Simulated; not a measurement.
# Ni2VGaI2Sb2Se4Mn2, PBE: a self-consistent calculation at fixed positions

Program: an electronic-structure code (development build), plane waves with its own PAW datasets. The cell is a stack of two films. It was generated, and needn't be a real material.

## Input

Lengths are in Å, energies in eV and positions fractional. Keys for the starting density, mixing and convergence are left out.

```yaml
crystal:
  lattice:
    - [6.946144, -0.069664, -0.140087]
    - [1.201533, -3.951859, -0.034196]
    - [-0.241398, 0.03342, 11.999337]
  atoms:
    - { symbol: Ni, position: [0.53727, 0.513909, 0.01095] }
    - { symbol: Ni, position: [0.285574, 0.134854, 0.100456] }
    - { symbol: V, position: [0.626195, 0.969046, 0.129746] }
    - { symbol: Ga, position: [0.909208, 0.304923, 0.063425] }
    - { symbol: I, position: [0.547188, 0.127387, 0.779774] }
    - { symbol: I, position: [0.096616, 0.806535, 0.894332] }
    - { symbol: Sb, position: [0.386869, 0.184109, 0.278906] }
    - { symbol: Sb, position: [0.233761, 0.761853, 0.585868] }
    - { symbol: Se, position: [0.951778, 0.375112, 0.625864] }
    - { symbol: Se, position: [0.626317, 0.535305, 0.227027] }
    - { symbol: Se, position: [0.521221, 0.096959, 0.469478] }
    - { symbol: Se, position: [0.06827, 0.865716, 0.391002] }
    - { symbol: Mn, position: [0.792625, 0.503401, 0.435832] }
    - { symbol: Mn, position: [0.831964, 0.473163, 0.831265] }
kpoints:
  mp_grid: { grid: [3, 5, 2], shift: [0.5, 0.0, 0.0] }
magnetization:
  spin_polarized: false
scf:
  occupations: { method: fermi_dirac }
  lower_state_search: "off"
hamiltonian:
  pseudopotentials: { kind: paw }
  xc: pbe
basis:
  ecutwfc: 420
```

## Result

- Free energy: -76037.1734 eV per cell, -5431.2267 eV per atom (its zero depends on the PAW datasets)
- Energy extrapolated to zero smearing: -76036.8301 eV per cell
- Valence electrons: 220
- k-points at the start of the run: 16
- Spin: not polarised

Electrons near each atom are the smooth valence density's integral over a sphere (radii in Å: Ni 1.38, V 1.40, Ga 1.40, I 1.40, Sb 1.40, Se 1.40, Mn 1.40). The spheres may overlap, only waves up to 11 Å⁻¹ are summed, and the values aren't ionic charges.

| Atom | Electrons |
|---|---|
| Ni 1 | 17.36 |
| Ni 2 | 17.73 |
| V 3 | 12.69 |
| Ga 4 | 11.94 |
| I 5 | 15.06 |
| I 6 | 15.06 |
| Sb 7 | 13.43 |
| Sb 8 | 12.93 |
| Se 9 | 14.96 |
| Se 10 | 15.45 |
| Se 11 | 15.04 |
| Se 12 | 14.95 |
| Mn 13 | 14.10 |
| Mn 14 | 14.14 |

Long-wave Fourier components of the smooth valence density, as its integral over the cell times exp(-iG·r), in electrons:

| h k l | d, Å | Re | Im |
|---|---|---|---|
| 0 0 1 | 11.992 | 10.8 | -16.4 |
| 1 0 0 | 6.622 | -16.1 | 12.3 |
| 0 0 2 | 5.996 | 17.5 | -2.82 |
| 1 0 -1 | 5.890 | -12.1 | -23.9 |
| 1 0 1 | 5.708 | -18.6 | 30.8 |
| 1 0 -2 | 4.529 | 22.3 | -19.6 |
| 1 0 2 | 4.365 | 0.68 | 5.66 |
| 0 0 3 | 3.997 | -16.6 | -22.4 |
| 1 1 0 | 3.946 | -3.86 | -24.6 |
| 0 1 0 | 3.940 | -7.11 | -20.0 |
| 1 1 -1 | 3.779 | 13.4 | -19.4 |
| 0 1 -1 | 3.748 | -0.01 | 0.15 |
| 0 1 1 | 3.737 | -13.7 | -20.2 |
| 1 1 1 | 3.719 | -1.58 | -1.68 |

This state isn't known to be the ground state.
